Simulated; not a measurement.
# Cu2Na6S4, PBE: a self-consistent calculation at fixed positions

Program: an electronic-structure code (development build), plane waves with its own PAW datasets. The cell is a known structure type with other elements put in, then strained and with its atoms displaced. It was generated, and needn't be a real material.

## Input

Lengths are in Å, energies in eV and positions fractional. Keys for the starting density, mixing and convergence are left out.

```yaml
crystal:
  lattice:
    - [-0.009869, 0.028616, 6.649498]
    - [6.179126, 0.028092, -0.00913]
    - [3.122196, 6.053702, -3.303211]
  atoms:
    - { symbol: Cu, position: [0.979751, 0.968578, 0.974002] }
    - { symbol: Cu, position: [0.465679, 0.971924, 0.974284] }
    - { symbol: Na, position: [0.209561, 0.481933, 0.957522] }
    - { symbol: Na, position: [0.761306, 0.499837, 0.067793] }
    - { symbol: S, position: [0.114974, 0.175609, 0.241954] }
    - { symbol: S, position: [0.845237, 0.880373, 0.732436] }
    - { symbol: S, position: [0.335431, 0.377607, 0.74791] }
    - { symbol: S, position: [0.588963, 0.626049, 0.227651] }
    - { symbol: Na, position: [0.492898, 0.78816, 0.491174] }
    - { symbol: Na, position: [0.050493, 0.23845, 0.544924] }
    - { symbol: Na, position: [0.541441, 0.190166, 0.59092] }
    - { symbol: Na, position: [0.042909, 0.772542, 0.524555] }
kpoints:
  mp_grid: { grid: [3, 4, 3], shift: [0.0, 0.0, 0.0] }
magnetization:
  spin_polarized: false
scf:
  occupations: { method: fermi_dirac }
  lower_state_search: "off"
hamiltonian:
  pseudopotentials: { kind: paw }
  xc: pbe
basis:
  ecutwfc: 420
```

## Result

- Free energy: -25784.3178 eV per cell, -2148.6931 eV per atom (its zero depends on the PAW datasets)
- Energy extrapolated to zero smearing: -25784.3177 eV per cell
- Valence electrons: 116
- k-points at the start of the run: 19
- Spin: not polarised

Electrons near each atom are the smooth valence density's integral over a sphere (radii in Å: Cu 1.40, Na 1.40, S 1.32). The spheres may overlap, only waves up to 11 Å⁻¹ are summed, and the values aren't ionic charges.

| Atom | Electrons |
|---|---|
| Cu 1 | 18.63 |
| Cu 2 | 18.74 |
| Na 3 | 8.52 |
| Na 4 | 8.54 |
| S 5 | 5.33 |
| S 6 | 5.73 |
| S 7 | 5.49 |
| S 8 | 5.53 |
| Na 9 | 8.37 |
| Na 10 | 8.56 |
| Na 11 | 8.51 |
| Na 12 | 8.40 |

Long-wave Fourier components of the smooth valence density, as its integral over the cell times exp(-iG·r), in electrons:

| h k l | d, Å | Re | Im |
|---|---|---|---|
| 0 0 1 | 6.054 | 19.7 | 11.9 |
| 1 0 0 | 5.849 | 2.19 | -5.09 |
| 1 0 -1 | 5.807 | -3.42 | 0.63 |
| 0 1 1 | 5.524 | 15.8 | 13.6 |
| 0 1 0 | 5.483 | 23.6 | 4.79 |
| 1 -1 -1 | 4.533 | 4.20 | -1.27 |
| 1 1 0 | 4.519 | -5.90 | -1.75 |
| 1 1 1 | 3.643 | -23.4 | -2.98 |
| 1 -1 -2 | 3.630 | -4.71 | -1.04 |
| 1 -1 0 | 3.627 | 7.82 | 2.87 |
| 1 1 -1 | 3.600 | 20.1 | 1.11 |
| 1 0 1 | 3.463 | 6.00 | 1.61 |
| 1 0 -2 | 3.437 | -5.48 | -5.65 |
| 0 1 2 | 3.393 | 13.7 | 19.0 |

This state isn't known to be the ground state.
